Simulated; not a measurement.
# EuGa2, r2SCAN: a self-consistent calculation at fixed positions

Program: an electronic-structure code (development build), plane waves with its own PAW datasets. The cell is a known structure type with other elements put in, at an estimated volume. It was generated, and needn't be a real material.

## Input

Lengths are in Å, energies in eV and positions fractional. Keys for the starting density, mixing and convergence are left out.

```yaml
crystal:
  lattice:
    - [2.262961, 3.91956, 0.0]
    - [-2.262961, 3.91956, 0.0]
    - [0.0, 0.0, 4.332515]
  atoms:
    - { symbol: Eu, position: [0.0, 0.0, 0.0] }
    - { symbol: Ga, position: [0.3333, 0.3334, 0.5] }
    - { symbol: Ga, position: [0.6666, 0.6667, 0.5] }
kpoints:
  mp_grid: { grid: [5, 5, 4], shift: [0.0, 0.0, 0.0] }
magnetization:
  spin_polarized: false
scf:
  occupations: { method: fermi_dirac }
  lower_state_search: standard
hamiltonian:
  pseudopotentials: { kind: paw }
  xc: r2scan
basis:
  ecutwfc: 500
```

## Result

- Free energy: -16355.0598 eV per cell, -5451.6866 eV per atom (its zero depends on the PAW datasets)
- Energy extrapolated to zero smearing: -16354.9715 eV per cell
- Valence electrons: 43
- k-points at the start of the run: 51 (the crystal's symmetry wasn't imposed)
- Spin: not polarised

Electrons near each atom are the smooth valence density's integral over a sphere (radii in Å: Eu 1.40, Ga 1.40). The spheres may overlap, only waves up to 11 Å⁻¹ are summed, and the values aren't ionic charges.

| Atom | Electrons |
|---|---|
| Eu 1 | 14.55 |
| Ga 2 | 11.99 |
| Ga 3 | 11.99 |

Long-wave Fourier components of the smooth valence density, as its integral over the cell times exp(-iG·r), in electrons:

| h k l | d, Å | Re | Im |
|---|---|---|---|
| 0 0 1 | 4.332 | -8.99 | 0.00 |
| 0 1 0 | 3.920 | 1.30 | 0.00 |
| 1 0 0 | 3.920 | 1.30 | 0.00 |
| 1 1 0 | 3.920 | 1.30 | 0.00 |
| 0 1 1 | 2.907 | 18.2 | 0.00 |
| 0 1 -1 | 2.907 | 18.2 | 0.00 |
| 1 0 1 | 2.907 | 18.2 | 0.00 |
| 1 0 -1 | 2.907 | 18.2 | 0.00 |
| 1 1 1 | 2.907 | 18.2 | 0.00 |
| 1 1 -1 | 2.907 | 18.2 | 0.00 |
| 1 -1 0 | 2.263 | 22.2 | 0.01 |
| 1 2 0 | 2.263 | 22.2 | 0.00 |
| 2 1 0 | 2.263 | 22.2 | 0.00 |
| 0 0 2 | 2.166 | 21.4 | 0.00 |

This state isn't known to be the ground state.
